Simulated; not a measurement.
# SiSe2, a composed functional: a self-consistent calculation at fixed positions

Program: an electronic-structure code (development build), plane waves with its own PAW datasets. The cell is a known structure type with other elements put in, then strained and with its atoms displaced. It was generated, and needn't be a real material.

## Input

Lengths are in Å, energies in eV and positions fractional. Keys for the starting density, mixing and convergence are left out.

```yaml
crystal:
  lattice:
    - [3.969737, 0.172561, -0.084644]
    - [-1.835427, 3.573466, 0.113465]
    - [-0.132701, 0.12879, 6.149718]
  atoms:
    - { symbol: Si, position: [0.028957, 0.030797, 0.99842] }
    - { symbol: Se, position: [0.35432, 0.67471, 0.259861] }
    - { symbol: Se, position: [0.676616, 0.370291, 0.732558] }
kpoints:
  mp_grid: { grid: [4, 3, 2], shift: [0, 0, 0] }
magnetization:
  spin_polarized: false
scf:
  occupations: { method: fermi_dirac, width: 0.0275 }
hamiltonian:
  pseudopotentials: { kind: paw }
  xc: { preset: r2scan0, exx: 0.167 }
basis:
  ecutwfc: 500
```

## Result

The hybrid ran on the mesh above. Its free energy and density were then corrected to a 5×5×3 mesh, by adding the change that an r2SCAN run showed between the two meshes.

- Free energy: -11592.8069 eV per cell, -3864.2690 eV per atom (its zero depends on the PAW datasets)
- Valence electrons: 36
- k-points at the start of the run: 14
- Spin: not polarised

Electrons near each atom are the smooth valence density's integral over a sphere (radii in Å: Si 1.40, Se 1.40). The spheres may overlap, only waves up to 11 Å⁻¹ are summed, and the values aren't ionic charges.

| Atom | Electrons |
|---|---|
| Si 1 | 2.56 |
| Se 2 | 14.70 |
| Se 3 | 14.70 |

Long-wave Fourier components of the smooth valence density, as its integral over the cell times exp(-iG·r), in electrons:

| h k l | d, Å | Re | Im |
|---|---|---|---|
| 0 0 1 | 6.141 | 0.32 | -0.03 |
| 0 1 0 | 3.647 | -12.4 | 1.68 |
| 1 0 0 | 3.610 | -11.3 | 0.99 |
| 1 -1 0 | 3.360 | -7.82 | -0.39 |
| 0 1 1 | 3.197 | 20.3 | -2.47 |
| 1 0 -1 | 3.139 | 20.6 | -2.57 |
| 1 0 1 | 3.085 | -16.7 | 1.13 |
| 0 1 -1 | 3.078 | -15.8 | 2.59 |
| 0 0 2 | 3.071 | -20.6 | -1.01 |
| 1 -1 -1 | 3.023 | -18.4 | -0.39 |
| 1 -1 1 | 2.877 | 20.8 | 1.38 |
| 0 1 2 | 2.401 | 8.16 | -0.82 |
| 1 0 -2 | 2.362 | 7.04 | -1.05 |
| 1 -1 -2 | 2.336 | 9.83 | -0.03 |

This state isn't known to be the ground state.
